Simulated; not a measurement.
# Ni2O8Cr4, a composed functional: a self-consistent calculation at fixed positions

Program: an electronic-structure code (development build), plane waves with its own PAW datasets. The cell matches entry 1536758 of the Crystallography Open Database, at 1.000 times its volume per atom.

## Input

Lengths are in Å, energies in eV and positions fractional. Keys for the starting density, mixing and convergence are left out.

```yaml
crystal:
  lattice:
    - [0.0, 5.76022, 0.0]
    - [5.76022, 0.0, 0.0]
    - [2.88011, 2.88011, -4.250162]
  atoms:
    - { symbol: Ni, position: [0.0, 0.0, 0.0] }
    - { symbol: Ni, position: [0.75, 0.25, 0.5] }
    - { symbol: O, position: [0.631, 0.392, 0.216] }
    - { symbol: O, position: [0.142, 0.403, 0.716] }
    - { symbol: O, position: [0.153, 0.392, 0.216] }
    - { symbol: O, position: [0.142, 0.881, 0.716] }
    - { symbol: O, position: [0.119, 0.858, 0.284] }
    - { symbol: O, position: [0.608, 0.369, 0.784] }
    - { symbol: O, position: [0.597, 0.858, 0.284] }
    - { symbol: O, position: [0.608, 0.847, 0.784] }
    - { symbol: Cr, position: [0.875, 0.625, 0.75] }
    - { symbol: Cr, position: [0.375, 0.625, 0.25] }
    - { symbol: Cr, position: [0.375, 0.625, 0.75] }
    - { symbol: Cr, position: [0.375, 0.125, 0.25] }
kpoints:
  mp_grid: { grid: [4, 4, 4], shift: [0.0, 0.0, 0.0] }
magnetization:
  spin_polarized: false
scf:
  occupations: { method: fermi_dirac }
  lower_state_search: "off"
hamiltonian:
  pseudopotentials: { kind: paw }
  xc: { exchange: r2scan, correlation: pbe }
basis:
  ecutwfc: 500
```

## Result

- Free energy: -29766.7131 eV per cell, -2126.1938 eV per atom (its zero depends on the PAW datasets)
- Energy extrapolated to zero smearing: -29766.4325 eV per cell
- Valence electrons: 140
- k-points at the start of the run: 13
- Spin: not polarised

Electrons near each atom are the smooth valence density's integral over a sphere (radii in Å: Ni 1.38, O 0.95, Cr 1.40). The spheres may overlap, only waves up to 11 Å⁻¹ are summed, and the values aren't ionic charges.

| Atom | Electrons |
|---|---|
| Ni 1 | 17.99 |
| Ni 2 | 17.99 |
| O 3 | 5.77 |
| O 4 | 5.77 |
| O 5 | 5.77 |
| O 6 | 5.77 |
| O 7 | 5.77 |
| O 8 | 5.77 |
| O 9 | 5.77 |
| O 10 | 5.77 |
| Cr 11 | 14.10 |
| Cr 12 | 14.10 |
| Cr 13 | 14.10 |
| Cr 14 | 14.10 |

Long-wave Fourier components of the smooth valence density, as its integral over the cell times exp(-iG·r), in electrons:

| h k l | d, Å | Re | Im |
|---|---|---|---|
| 0 1 0 | 4.769 | -3.18 | 3.18 |
| 0 1 1 | 4.769 | -3.18 | -3.18 |
| 1 0 0 | 4.769 | -3.18 | -3.18 |
| 1 0 1 | 4.769 | -3.18 | 3.18 |
| 1 1 0 | 2.941 | 27.3 | 0.00 |
| 1 1 2 | 2.941 | 27.3 | 0.00 |
| 1 -1 1 | 2.941 | 27.3 | 0.00 |
| 1 -1 -1 | 2.941 | 27.3 | 0.00 |
| 0 2 1 | 2.880 | 26.7 | 0.00 |
| 2 0 1 | 2.880 | 26.7 | 0.00 |
| 0 1 2 | 2.542 | 21.3 | -21.3 |
| 0 1 -1 | 2.542 | 21.3 | 21.3 |
| 1 0 2 | 2.542 | 21.3 | 21.3 |
| 1 0 -1 | 2.542 | 21.3 | -21.3 |

This state isn't known to be the ground state.
